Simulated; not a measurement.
# Mn2Cs2C6N6, PBE: a self-consistent calculation at fixed positions

Program: an electronic-structure code (development build), plane waves with its own PAW datasets. The cell matches entry 4314775 of the Crystallography Open Database, at 0.987 times its volume per atom.

## Input

Lengths are in Å, energies in eV and positions fractional. Keys for the starting density, mixing and convergence are left out.

```yaml
crystal:
  lattice:
    - [0.0, 5.279474, 5.279474]
    - [5.279474, 0.0, 5.279474]
    - [5.279474, 5.279474, 0.0]
  atoms:
    - { symbol: Mn, position: [0.0, 0.0, 0.0] }
    - { symbol: Mn, position: [0.5, 0.5, 0.5] }
    - { symbol: Cs, position: [0.25, 0.25, 0.25] }
    - { symbol: Cs, position: [0.75, 0.75, 0.75] }
    - { symbol: C, position: [0.68214, 0.31786, 0.31786] }
    - { symbol: C, position: [0.31786, 0.68214, 0.31786] }
    - { symbol: C, position: [0.31786, 0.68214, 0.68214] }
    - { symbol: C, position: [0.68214, 0.31786, 0.68214] }
    - { symbol: C, position: [0.31786, 0.31786, 0.68214] }
    - { symbol: C, position: [0.68214, 0.68214, 0.31786] }
    - { symbol: "N", position: [0.79359, 0.20641, 0.20641] }
    - { symbol: "N", position: [0.20641, 0.79359, 0.20641] }
    - { symbol: "N", position: [0.20641, 0.79359, 0.79359] }
    - { symbol: "N", position: [0.79359, 0.20641, 0.79359] }
    - { symbol: "N", position: [0.20641, 0.20641, 0.79359] }
    - { symbol: "N", position: [0.79359, 0.79359, 0.20641] }
kpoints:
  mp_grid: { grid: [3, 3, 3], shift: [0.0, 0.0, 0.0] }
magnetization:
  spin_polarized: false
scf:
  occupations: { method: fermi_dirac }
  lower_state_search: "off"
hamiltonian:
  pseudopotentials: { kind: paw }
  xc: pbe
basis:
  ecutwfc: 420
```

## Result

- Free energy: -22949.6254 eV per cell, -1434.3516 eV per atom (its zero depends on the PAW datasets)
- Energy extrapolated to zero smearing: -22949.4558 eV per cell
- Valence electrons: 102
- k-points at the start of the run: 4
- Spin: not polarised

Electrons near each atom are the smooth valence density's integral over a sphere (radii in Å: Mn 1.40, Cs 1.40, C 1.06, N 1.02). The spheres may overlap, only waves up to 11 Å⁻¹ are summed, and the values aren't ionic charges.

| Atom | Electrons |
|---|---|
| Mn 1 | 14.26 |
| Mn 2 | 16.16 |
| Cs 3 | 6.66 |
| Cs 4 | 6.66 |
| C 5 | 4.61 |
| C 6 | 4.61 |
| C 7 | 4.61 |
| C 8 | 4.61 |
| C 9 | 4.61 |
| C 10 | 4.61 |
| N 11 | 5.30 |
| N 12 | 5.30 |
| N 13 | 5.30 |
| N 14 | 5.30 |
| N 15 | 5.30 |
| N 16 | 5.30 |

Long-wave Fourier components of the smooth valence density, as its integral over the cell times exp(-iG·r), in electrons:

| h k l | d, Å | Re | Im |
|---|---|---|---|
| 0 0 1 | 6.096 | -1.35 | 0.00 |
| 0 1 0 | 6.096 | -1.35 | 0.00 |
| 1 0 0 | 6.096 | -1.35 | 0.00 |
| 1 1 1 | 6.096 | -1.35 | 0.00 |
| 0 1 1 | 5.279 | 33.3 | 0.00 |
| 1 0 1 | 5.279 | 33.3 | 0.00 |
| 1 1 0 | 5.279 | 33.3 | 0.00 |
| 0 1 -1 | 3.733 | 24.6 | 0.00 |
| 1 0 -1 | 3.733 | 24.6 | 0.00 |
| 1 1 2 | 3.733 | 24.6 | 0.00 |
| 1 2 1 | 3.733 | 24.6 | 0.00 |
| 1 -1 0 | 3.733 | 24.6 | 0.00 |
| 2 1 1 | 3.733 | 24.6 | 0.00 |
| 0 1 2 | 3.184 | -0.95 | 0.00 |

This state isn't known to be the ground state.
